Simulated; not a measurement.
# NH3, r2SCAN50: a self-consistent calculation at fixed positions

Program: an electronic-structure code (development build), plane waves with its own PAW datasets. The system is an isolated atom, molecule or cluster in a periodic box.

## Input

Lengths are in Å, energies in eV and positions fractional. Keys for the starting density, mixing and convergence are left out.

```yaml
crystal:
  lattice:
    - [9.924189, 0.0, 0.0]
    - [0.0, 10.085142, 0.0]
    - [0.0, 0.0, 10.334836]
  atoms:
    - { symbol: "N", position: [0.540360082, 0.520582085, 0.513146924] }
    - { symbol: H, position: [0.553799347, 0.459962976, 0.42847121] }
    - { symbol: H, position: [0.513143761, 0.439079571, 0.57152879] }
    - { symbol: H, position: [0.446200653, 0.560920429, 0.499331561] }
kpoints:
  mp_grid: { grid: [1, 1, 1], shift: [0, 0, 0] }
magnetization:
  spin_polarized: false
scf:
  occupations: { method: gaussian, width: 0.1146 }
hamiltonian:
  pseudopotentials: { kind: paw }
  xc: r2scan50
basis:
  ecutwfc: 500
```

## Result

- Free energy: -432.9491 eV per cell, -108.2373 eV per atom (its zero depends on the PAW datasets)
- Valence electrons: 8
- k-points at the start of the run: 1
- Spin: not polarised

Electrons near each atom are the smooth valence density's integral over a sphere (radii in Å: N 1.02, H 0.66). The spheres may overlap, only waves up to 11 Å⁻¹ are summed, and the values aren't ionic charges.

| Atom | Electrons |
|---|---|
| N 1 | 5.35 |
| H 2 | 0.87 |
| H 3 | 0.91 |
| H 4 | 0.95 |

Long-wave Fourier components of the smooth valence density, as its integral over the cell times exp(-iG·r), in electrons:

| h k l | d, Å | Re | Im |
|---|---|---|---|
| 0 0 1 | 10.335 | -7.53 | 0.45 |
| 0 1 0 | 10.085 | -7.50 | 0.52 |
| 1 0 0 | 9.924 | -7.39 | 1.44 |
| 0 1 1 | 7.218 | 7.04 | -0.95 |
| 0 1 -1 | 7.218 | 7.09 | -0.12 |
| 1 0 1 | 7.158 | 6.90 | -1.78 |
| 1 0 -1 | 7.158 | 7.01 | -0.92 |
| 1 1 0 | 7.074 | 6.89 | -1.84 |
| 1 -1 0 | 7.074 | 6.98 | -0.91 |
| 1 1 1 | 5.837 | -6.42 | 2.13 |
| 1 1 -1 | 5.837 | -6.56 | 1.40 |
| 1 -1 1 | 5.837 | -6.55 | 1.23 |
| 1 -1 -1 | 5.837 | -6.61 | 0.38 |
| 0 0 2 | 5.167 | 6.29 | -0.80 |

This state isn't known to be the ground state.
